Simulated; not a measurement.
# MgAlF5, PBE: a self-consistent calculation at fixed positions

Program: an electronic-structure code (development build), plane waves with its own PAW datasets. The cell is disordered. It was generated, and needn't be a real material.

## Input

Lengths are in Å, energies in eV and positions fractional. Keys for the starting density, mixing and convergence are left out.

```yaml
crystal:
  lattice:
    - [4.697247, -0.228638, 0.112959]
    - [-0.697467, 3.909305, -0.384227]
    - [-0.155644, 0.101867, 4.336599]
  atoms:
    - { symbol: Mg, position: [0.719201, 0.810449, 0.816727] }
    - { symbol: Al, position: [0.532266, 0.243889, 0.334503] }
    - { symbol: F, position: [0.181596, 0.79802, 0.087972] }
    - { symbol: F, position: [0.141446, 0.509772, 0.408154] }
    - { symbol: F, position: [0.235302, 0.904326, 0.671382] }
    - { symbol: F, position: [0.26687, 0.391077, 0.929977] }
    - { symbol: F, position: [0.963045, 0.051359, 0.316568] }
kpoints:
  mp_grid: { grid: [4, 5, 4], shift: [0.5, 0.5, 0.0] }
magnetization:
  spin_polarized: false
scf:
  occupations: { method: fermi_dirac }
  lower_state_search: "off"
hamiltonian:
  pseudopotentials: { kind: paw }
  xc: pbe
basis:
  ecutwfc: 420
```

## Result

- Free energy: -6492.7558 eV per cell, -927.5365 eV per atom (its zero depends on the PAW datasets)
- Energy extrapolated to zero smearing: -6492.6720 eV per cell
- Valence electrons: 48
- k-points at the start of the run: 40
- Spin: not polarised

Electrons near each atom are the smooth valence density's integral over a sphere (radii in Å: Mg 1.40, Al 1.40, F 0.96). The spheres may overlap, only waves up to 11 Å⁻¹ are summed, and the values aren't ionic charges.

| Atom | Electrons |
|---|---|
| Mg 1 | 8.59 |
| Al 2 | 1.68 |
| F 3 | 6.64 |
| F 4 | 6.60 |
| F 5 | 6.62 |
| F 6 | 6.61 |
| F 7 | 6.62 |

Long-wave Fourier components of the smooth valence density, as its integral over the cell times exp(-iG·r), in electrons:

| h k l | d, Å | Re | Im |
|---|---|---|---|
| 1 0 0 | 4.582 | 9.80 | -13.5 |
| 0 0 1 | 4.329 | 2.81 | 2.13 |
| 0 1 0 | 3.878 | 4.55 | 9.96 |
| 1 -1 0 | 3.358 | 4.11 | 5.81 |
| 1 0 -1 | 3.193 | -1.48 | 7.87 |
| 1 0 1 | 3.103 | -6.97 | -9.62 |
| 0 1 -1 | 2.997 | 5.16 | 1.20 |
| 0 1 1 | 2.791 | -6.84 | 4.81 |
| 1 -1 1 | 2.707 | 6.35 | 4.33 |
| 1 1 0 | 2.677 | 1.11 | 6.10 |
| 1 -1 -1 | 2.602 | 3.03 | -4.57 |
| 1 1 -1 | 2.347 | -4.40 | 12.5 |
| 2 0 0 | 2.291 | -14.4 | -7.93 |
| 1 1 1 | 2.212 | 0.37 | -5.91 |

This state isn't known to be the ground state.
